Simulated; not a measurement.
# InAg2Cl6, PBEsol: a self-consistent calculation at fixed positions

Program: an electronic-structure code (development build), plane waves with its own PAW datasets. The cell is a known structure type with other elements put in, then strained and with its atoms displaced. It was generated, and needn't be a real material.

## Input

Lengths are in Å, energies in eV and positions fractional. Keys for the starting density, mixing and convergence are left out.

```yaml
crystal:
  lattice:
    - [6.74221, -0.029789, 0.010105]
    - [-3.396903, 5.704892, -0.000964]
    - [-3.37113, 1.915566, 5.693631]
  atoms:
    - { symbol: In, position: [0.520339, 0.4579, 0.497382] }
    - { symbol: Ag, position: [0.770691, 0.241048, 0.299557] }
    - { symbol: Ag, position: [0.205982, 0.745788, 0.702466] }
    - { symbol: Cl, position: [0.393556, 0.269941, 0.274268] }
    - { symbol: Cl, position: [0.703374, 0.841583, 0.258506] }
    - { symbol: Cl, position: [0.123717, 0.627448, 0.27655] }
    - { symbol: Cl, position: [0.658173, 0.740916, 0.726966] }
    - { symbol: Cl, position: [0.263256, 0.119325, 0.763019] }
    - { symbol: Cl, position: [0.82293, 0.424924, 0.70687] }
kpoints:
  mp_grid: { grid: [4, 4, 3], shift: [0.0, 0.5, 0.0] }
magnetization:
  spin_polarized: false
scf:
  occupations: { method: cold, width: 0.1459 }
  lower_state_search: "off"
hamiltonian:
  pseudopotentials: { kind: paw }
  xc: pbesol
basis:
  ecutwfc: 420
```

## Result

- Free energy: -26934.4236 eV per cell, -2992.7137 eV per atom (its zero depends on the PAW datasets)
- Energy extrapolated to zero smearing: -26934.4301 eV per cell
- Valence electrons: 93
- k-points at the start of the run: 24
- Spin: not polarised

Electrons near each atom are the smooth valence density's integral over a sphere (radii in Å: In 1.40, Ag 1.40, Cl 1.28). The spheres may overlap, only waves up to 11 Å⁻¹ are summed, and the values aren't ionic charges.

| Atom | Electrons |
|---|---|
| In 1 | 12.67 |
| Ag 2 | 17.87 |
| Ag 3 | 17.87 |
| Cl 4 | 6.48 |
| Cl 5 | 6.25 |
| Cl 6 | 6.12 |
| Cl 7 | 6.11 |
| Cl 8 | 6.17 |
| Cl 9 | 6.80 |

Long-wave Fourier components of the smooth valence density, as its integral over the cell times exp(-iG·r), in electrons:

| h k l | d, Å | Re | Im |
|---|---|---|---|
| 0 0 1 | 5.697 | -24.8 | -0.24 |
| 1 -1 -1 | 5.509 | -11.2 | 2.85 |
| 1 0 0 | 5.479 | -6.93 | 4.01 |
| 0 1 0 | 5.396 | -12.4 | -0.24 |
| 1 -1 0 | 4.816 | -16.1 | -9.38 |
| 1 0 -1 | 4.779 | -16.1 | -6.29 |
| 0 1 1 | 4.739 | -14.8 | 1.71 |
| 1 -1 -2 | 3.442 | 27.8 | -0.15 |
| 1 0 1 | 3.441 | 27.7 | 0.18 |
| 0 1 -1 | 3.414 | 32.8 | 2.58 |
| 2 -1 -1 | 3.371 | 26.2 | -5.56 |
| 1 -2 -1 | 3.319 | 22.2 | -6.25 |
| 1 1 0 | 3.293 | 22.4 | 3.55 |
| 1 -1 1 | 2.950 | 9.26 | 4.52 |

This state isn't known to be the ground state.
